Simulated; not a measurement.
# Sc2Au4, PBE: a self-consistent calculation at fixed positions

Program: an electronic-structure code (development build), plane waves with its own PAW datasets. The cell is a known structure type with other elements put in, then strained and with its atoms displaced. It was generated, and needn't be a real material.

## Input

Lengths are in Å, energies in eV and positions fractional. Keys for the starting density, mixing and convergence are left out.

```yaml
crystal:
  lattice:
    - [-0.001667, 3.803669, 3.942726]
    - [3.8304, -0.076882, 4.017941]
    - [3.810961, 3.859445, -0.057443]
  atoms:
    - { symbol: Sc, position: [0.031567, 0.961474, 0.98606] }
    - { symbol: Sc, position: [0.240528, 0.284402, 0.217904] }
    - { symbol: Au, position: [0.633525, 0.646716, 0.59412] }
    - { symbol: Au, position: [0.159215, 0.586748, 0.629335] }
    - { symbol: Au, position: [0.521134, 0.675842, 0.180795] }
    - { symbol: Au, position: [0.573121, 0.168542, 0.646516] }
kpoints:
  mp_grid: { grid: [4, 4, 4], shift: [0.0, 0.0, 0.5] }
magnetization:
  spin_polarized: false
scf:
  occupations: { method: fermi_dirac }
  lower_state_search: "off"
hamiltonian:
  pseudopotentials: { kind: paw }
  xc: pbe
basis:
  ecutwfc: 420
```

## Result

- Free energy: -56868.3075 eV per cell, -9478.0512 eV per atom (its zero depends on the PAW datasets)
- Energy extrapolated to zero smearing: -56868.1978 eV per cell
- Valence electrons: 98
- k-points at the start of the run: 32
- Spin: not polarised

Electrons near each atom are the smooth valence density's integral over a sphere (radii in Å: Sc 1.40, Au 1.40). The spheres may overlap, only waves up to 11 Å⁻¹ are summed, and the values aren't ionic charges.

| Atom | Electrons |
|---|---|
| Sc 1 | 9.38 |
| Sc 2 | 9.39 |
| Au 3 | 18.01 |
| Au 4 | 18.40 |
| Au 5 | 18.23 |
| Au 6 | 18.17 |

Long-wave Fourier components of the smooth valence density, as its integral over the cell times exp(-iG·r), in electrons:

| h k l | d, Å | Re | Im |
|---|---|---|---|
| 0 1 0 | 4.565 | -15.4 | 14.3 |
| 0 0 1 | 4.535 | -16.0 | 10.5 |
| 1 0 0 | 4.452 | -21.9 | -2.57 |
| 1 1 1 | 4.449 | -14.7 | -10.9 |
| 1 1 0 | 4.007 | 0.88 | 2.57 |
| 1 0 1 | 3.868 | 3.98 | -3.51 |
| 0 1 1 | 3.821 | 17.6 | -1.27 |
| 0 1 -1 | 2.831 | 10.3 | -0.94 |
| 1 2 1 | 2.772 | 10.9 | 5.35 |
| 1 0 -1 | 2.760 | 15.0 | -7.49 |
| 2 1 1 | 2.737 | 9.27 | 12.0 |
| 1 -1 0 | 2.726 | 8.87 | 7.43 |
| 1 1 2 | 2.711 | 11.7 | 1.70 |
| 1 2 0 | 2.425 | 24.9 | 14.0 |

This state isn't known to be the ground state.
